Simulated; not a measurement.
# NaSe2, a composed functional: a self-consistent calculation at fixed positions

Program: an electronic-structure code (development build), plane waves with its own PAW datasets. The cell is a crystal's, with a point defect. It was generated, and needn't be a real material.

## Input

Lengths are in Å, energies in eV and positions fractional. Keys for the starting density, mixing and convergence are left out.

```yaml
crystal:
  lattice:
    - [2.019832, 3.515374, -0.002949]
    - [-2.025424, 3.518602, 0.002466]
    - [-0.00738, -2.345131, 6.916614]
  atoms:
    - { symbol: Na, position: [0.041403, 0.976252, 0.005133] }
    - { symbol: Se, position: [0.196039, 0.262973, 0.705186] }
    - { symbol: Se, position: [0.792803, 0.751233, 0.277129] }
kpoints:
  mp_grid: { grid: [5, 5, 3], shift: [0.5, 0.0, 0.5] }
magnetization:
  spin_polarized: false
scf:
  occupations: { method: gaussian, width: 0.1583 }
  lower_state_search: "off"
hamiltonian:
  pseudopotentials: { kind: paw }
  xc: { exchange: r2scan, correlation: pbe }
basis:
  ecutwfc: 500
```

## Result

- Free energy: -12442.2239 eV per cell, -4147.4080 eV per atom (its zero depends on the PAW datasets)
- Energy extrapolated to zero smearing: -12442.1763 eV per cell
- Valence electrons: 41
- k-points at the start of the run: 38
- Spin: not polarised

Electrons near each atom are the smooth valence density's integral over a sphere (radii in Å: Na 1.40, Se 1.40). The spheres may overlap, only waves up to 11 Å⁻¹ are summed, and the values aren't ionic charges.

| Atom | Electrons |
|---|---|
| Na 1 | 8.23 |
| Se 2 | 14.57 |
| Se 3 | 14.60 |

Long-wave Fourier components of the smooth valence density, as its integral over the cell times exp(-iG·r), in electrons:

| h k l | d, Å | Re | Im |
|---|---|---|---|
| 0 0 1 | 6.916 | 1.60 | -0.65 |
| 1 1 -1 | 3.468 | 5.98 | -0.50 |
| 0 1 0 | 3.461 | 6.02 | 1.11 |
| 0 0 2 | 3.458 | -14.0 | -2.80 |
| 1 0 0 | 3.454 | 13.8 | -1.56 |
| 1 1 0 | 3.331 | -15.3 | -0.55 |
| 1 0 -1 | 3.322 | -16.2 | -1.10 |
| 0 1 -1 | 3.322 | -15.3 | 3.47 |
| 1 1 -2 | 2.911 | 27.2 | -2.80 |
| 0 1 1 | 2.910 | 27.3 | 0.99 |
| 1 0 1 | 2.901 | 24.5 | -0.23 |
| 1 1 1 | 2.683 | 15.6 | -0.47 |
| 1 0 -2 | 2.680 | 9.09 | -1.46 |
| 0 1 -2 | 2.677 | 15.4 | -0.09 |

This state isn't known to be the ground state.
